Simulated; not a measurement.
# CoW2B2, PBE: a self-consistent calculation at fixed positions

Program: an electronic-structure code (development build), plane waves with its own PAW datasets. The cell matches entry 1510989 of the Crystallography Open Database, at 0.992 times its volume per atom.

## Input

Lengths are in Å, energies in eV and positions fractional. Keys for the starting density, mixing and convergence are left out.

```yaml
crystal:
  lattice:
    - [0.0, 0.0, 3.168689]
    - [3.528246, -2.276031, 1.584345]
    - [3.528246, 2.276031, -1.584345]
  atoms:
    - { symbol: Co, position: [0.0, 0.0, 0.0] }
    - { symbol: W, position: [0.5, 0.705, 0.705] }
    - { symbol: W, position: [0.5, 0.295, 0.295] }
    - { symbol: B, position: [0.8, 0.7, 0.3] }
    - { symbol: B, position: [0.2, 0.3, 0.7] }
kpoints:
  mp_grid: { grid: [7, 5, 5], shift: [0.5, 0.5, 0.5] }
magnetization:
  spin_polarized: false
scf:
  occupations: { method: fermi_dirac }
  lower_state_search: "off"
hamiltonian:
  pseudopotentials: { kind: paw }
  xc: pbe
basis:
  ecutwfc: 420
```

## Result

- Free energy: -26209.9530 eV per cell, -5241.9906 eV per atom (its zero depends on the PAW datasets)
- Energy extrapolated to zero smearing: -26209.9133 eV per cell
- Valence electrons: 51
- k-points at the start of the run: 54
- Spin: not polarised

Electrons near each atom are the smooth valence density's integral over a sphere (radii in Å: Co 1.39, W 1.40, B 1.15). The spheres may overlap, only waves up to 11 Å⁻¹ are summed, and the values aren't ionic charges.

| Atom | Electrons |
|---|---|
| Co 1 | 17.73 |
| W 2 | 12.81 |
| W 3 | 12.81 |
| B 4 | 3.32 |
| B 5 | 3.32 |

Long-wave Fourier components of the smooth valence density, as its integral over the cell times exp(-iG·r), in electrons:

| h k l | d, Å | Re | Im |
|---|---|---|---|
| 0 0 1 | 3.825 | 7.71 | 0.00 |
| 0 1 0 | 3.825 | 7.71 | 0.00 |
| 0 1 1 | 3.528 | 2.47 | 0.00 |
| 1 0 -1 | 2.891 | 13.7 | 0.00 |
| 1 1 0 | 2.891 | 13.7 | 0.00 |
| 1 0 0 | 2.601 | 0.16 | 0.00 |
| 1 1 -1 | 2.601 | 0.16 | 0.00 |
| 0 1 -1 | 2.276 | 19.2 | 0.00 |
| 1 1 1 | 2.093 | 17.4 | 0.00 |
| 1 -1 -1 | 2.093 | 17.4 | 0.00 |
| 1 0 -2 | 2.093 | 17.4 | 0.00 |
| 1 2 0 | 2.093 | 17.4 | 0.00 |
| 0 1 2 | 2.090 | 15.9 | 0.00 |
| 0 2 1 | 2.090 | 15.9 | 0.00 |

This state isn't known to be the ground state.
